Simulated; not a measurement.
# Ni2Te2, PBE +U: a self-consistent calculation at fixed positions

Program: an electronic-structure code (development build), plane waves with its own PAW datasets. The cell is a known structure type with other elements put in, at an estimated volume. It was generated, and needn't be a real material.

## Input

Lengths are in Å, energies in eV and positions fractional. Keys for the starting density, mixing and convergence are left out.

```yaml
crystal:
  lattice:
    - [5.69311376, 2.84655688, 2.84655688]
    - [2.84655688, 5.69311376, 2.84655688]
    - [2.84655688, 2.84655688, 5.69311376]
  symmetry: { detect: false, time_reversal: true }
  atoms:
    - { symbol: Ni, position: [0.0, 0.0, 0.0], spin: 2.0 }
    - { symbol: Ni, position: [0.5, 0.5, 0.5], spin: -2.0 }
    - { symbol: Te, position: [0.25, 0.25, 0.25] }
    - { symbol: Te, position: [0.75, 0.75, 0.75] }
kpoints:
  mp_grid: { grid: [5, 5, 5], shift: [0.5, 0.5, 0.5] }
magnetization:
  spin_polarized: true
scf:
  occupations: { method: fermi_dirac, width: 0.0178 }
hamiltonian:
  pseudopotentials: { kind: paw }
  xc: pbe
  hubbard:
    projectors: all-electron-ortho-atomic
    sites: [{ species: Ni, l: d, u_eff: 2.74 }]
basis:
  ecutwfc: 420
```

## Result

- Free energy: -25636.8069 eV per cell, -6409.2017 eV per atom (its zero depends on the PAW datasets)
- Energy extrapolated to zero smearing: -25636.8058 eV per cell
- Valence electrons: 68
- k-points at the start of the run: 63
- Spin: collinear
- Total spin moment of the cell: about 0.0 μB

Electrons near each atom are the smooth valence density's integral over a sphere (radii in Å: Ni 1.38, Te 1.40). The spheres may overlap, only waves up to 11 Å⁻¹ are summed, and the values aren't ionic charges. The spin moments are the program's own, from other spheres that don't overlap.

| Atom | Electrons | Spin moment, μB |
|---|---|---|
| Ni 1 | 17.18 | 1.02 |
| Ni 2 | 17.18 | -1.02 |
| Te 3 | 13.94 | 0.00 |
| Te 4 | 13.94 | 0.00 |

Long-wave Fourier components of the smooth valence density, as the integral over the cell of the density times exp(-iG·r), in electrons:

| h k l | d, Å | Re | Im |
|---|---|---|---|
| 0 1 1 | 3.287 | 8.07 | 0.00 |
| 2 2 2 | 3.287 | 8.09 | 0.00 |
| 1 0 1 | 3.287 | 8.07 | 0.00 |
| 1 1 0 | 3.287 | 8.07 | 0.00 |
| 1 2 1 | 2.847 | 44.2 | 0.00 |
| 1 1 2 | 2.847 | 44.2 | 0.00 |
| 2 1 1 | 2.847 | 44.2 | 0.00 |
| 2 3 3 | 2.013 | 33.2 | 0.00 |
| 3 2 3 | 2.013 | 33.2 | 0.00 |
| 0 1 -1 | 2.013 | 33.2 | 0.00 |
| 1 0 -1 | 2.013 | 33.2 | 0.00 |
| 1 -1 0 | 2.013 | 33.2 | 0.00 |
| 3 3 2 | 2.013 | 33.2 | 0.00 |
| 1 3 2 | 1.716 | 8.75 | 0.00 |

This state isn't known to be the ground state.
